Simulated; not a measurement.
# Os2, r2SCAN: a self-consistent calculation at fixed positions

Program: an electronic-structure code (development build), plane waves with its own PAW datasets. The cell matches entry 8104267 of the Crystallography Open Database, at 1.041 times its volume per atom.

## Input

Lengths are in Å, energies in eV and positions fractional. Keys for the starting density, mixing and convergence are left out.

```yaml
crystal:
  lattice:
    - [2.766628, 0.0, 0.0]
    - [-1.383314, 2.395974, 0.0]
    - [0.0, 0.0, 4.368552]
  atoms:
    - { symbol: Os, position: [0.3333, 0.6667, 0.25] }
    - { symbol: Os, position: [0.6666, 0.3333, 0.75] }
kpoints:
  mp_grid: { grid: [7, 7, 4], shift: [0.0, 0.0, 0.0] }
magnetization:
  spin_polarized: false
scf:
  occupations: { method: fermi_dirac }
  lower_state_search: "off"
hamiltonian:
  pseudopotentials: { kind: paw }
  xc: r2scan
basis:
  ecutwfc: 500
```

## Result

- Free energy: -22795.1888 eV per cell, -11397.5944 eV per atom (its zero depends on the PAW datasets)
- Energy extrapolated to zero smearing: -22795.1573 eV per cell
- Valence electrons: 32
- k-points at the start of the run: 48
- Spin: not polarised

Electrons near each atom are the smooth valence density's integral over a sphere (radii in Å: Os 1.40). The spheres may overlap, only waves up to 11 Å⁻¹ are summed, and the values aren't ionic charges.

| Atom | Electrons |
|---|---|
| Os 1 | 15.08 |
| Os 2 | 15.08 |

Long-wave Fourier components of the smooth valence density, as its integral over the cell times exp(-iG·r), in electrons:

| h k l | d, Å | Re | Im |
|---|---|---|---|
| 0 1 0 | 2.396 | -6.82 | 0.00 |
| 1 0 0 | 2.396 | -6.83 | 0.00 |
| 1 -1 0 | 2.396 | -6.83 | 0.00 |
| 0 0 2 | 2.184 | -11.8 | 0.00 |
| 0 1 1 | 2.101 | 9.57 | 0.00 |
| 0 1 -1 | 2.101 | -9.57 | 0.00 |
| 1 0 1 | 2.101 | -9.57 | 0.00 |
| 1 0 -1 | 2.101 | 9.57 | 0.00 |
| 1 -1 1 | 2.101 | 9.57 | 0.00 |
| 1 -1 -1 | 2.101 | -9.57 | 0.00 |
| 0 1 2 | 1.614 | 3.15 | 0.00 |
| 0 1 -2 | 1.614 | 3.15 | 0.00 |
| 1 0 2 | 1.614 | 3.15 | 0.00 |
| 1 0 -2 | 1.614 | 3.15 | 0.00 |

This state isn't known to be the ground state.
